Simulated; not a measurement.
# Cu2La2Se2O2, r2SCAN +U: a self-consistent calculation at fixed positions

Program: an electronic-structure code (development build), plane waves with its own PAW datasets. The cell matches entry 1532344 of the Crystallography Open Database, at 1.012 times its volume per atom.

## Input

Lengths are in Å, energies in eV and positions fractional. Keys for the starting density, mixing and convergence are left out.

```yaml
crystal:
  lattice:
    - [4.08339273, 0.0, 0.0]
    - [0.0, 4.08339273, 0.0]
    - [0.0, 0.0, 8.8326992]
  atoms:
    - { symbol: Cu, position: [0.25, 0.75, 0.5] }
    - { symbol: Cu, position: [0.75, 0.25, 0.5] }
    - { symbol: La, position: [0.25, 0.25, 0.1398] }
    - { symbol: La, position: [0.75, 0.75, 0.8602] }
    - { symbol: Se, position: [0.25, 0.25, 0.6698] }
    - { symbol: Se, position: [0.75, 0.75, 0.3302] }
    - { symbol: O, position: [0.25, 0.75, 0.0] }
    - { symbol: O, position: [0.75, 0.25, 0.0] }
kpoints:
  mp_grid: { grid: [5, 5, 2], shift: [0.0, 0.0, 0.5] }
magnetization:
  spin_polarized: true
scf:
  occupations: { method: gaussian, width: 0.0397 }
hamiltonian:
  pseudopotentials: { kind: paw }
  xc: r2scan
  hubbard:
    projectors: all-electron-ortho-atomic
    sites: [{ species: Cu, l: d, u_eff: 6.93 }]
total_charge: -1
basis:
  ecutwfc: 500
```

## Result

- Free energy: -37883.1117 eV per cell, -4735.3890 eV per atom (its zero depends on the PAW datasets)
- Energy extrapolated to zero smearing: -37883.1107 eV per cell
- Valence electrons: 105
- k-points at the start of the run: 6
- Spin: collinear
- Total spin moment of the cell: about -0.9 μB

Electrons near each atom are the smooth valence density's integral over a sphere (radii in Å: Cu 1.40, La 1.40, Se 1.40, O 0.95). The spheres may overlap, only waves up to 11 Å⁻¹ are summed, and the values aren't ionic charges. The spin moments are the program's own, from other spheres that don't overlap.

| Atom | Electrons | Spin moment, μB |
|---|---|---|
| Cu 1 | 18.57 | -0.04 |
| Cu 2 | 18.57 | -0.04 |
| La 3 | 8.35 | -0.09 |
| La 4 | 8.35 | -0.09 |
| Se 5 | 15.27 | -0.04 |
| Se 6 | 15.27 | -0.04 |
| O 7 | 5.78 | -0.01 |
| O 8 | 5.78 | -0.01 |

Long-wave Fourier components of the smooth valence density, as its integral over the cell times exp(-iG·r), in electrons:

| h k l | d, Å | Re | Im |
|---|---|---|---|
| 0 0 1 | 8.833 | -27.5 | 0.00 |
| 0 0 2 | 4.416 | 27.5 | 0.00 |
| 0 1 1 | 3.707 | 13.2 | 0.00 |
| 0 1 -1 | 3.707 | -13.2 | 0.00 |
| 1 0 1 | 3.707 | 13.2 | 0.00 |
| 1 0 -1 | 3.707 | -13.2 | 0.00 |
| 0 1 2 | 2.998 | -26.4 | 0.00 |
| 0 1 -2 | 2.998 | 26.4 | 0.00 |
| 1 0 2 | 2.998 | -26.4 | 0.00 |
| 1 0 -2 | 2.998 | 26.4 | 0.00 |
| 0 0 3 | 2.944 | -5.31 | 0.00 |
| 1 1 0 | 2.887 | 8.93 | 0.00 |
| 1 -1 0 | 2.887 | -8.93 | 0.00 |
| 1 1 1 | 2.744 | -14.0 | 0.00 |

This state isn't known to be the ground state.
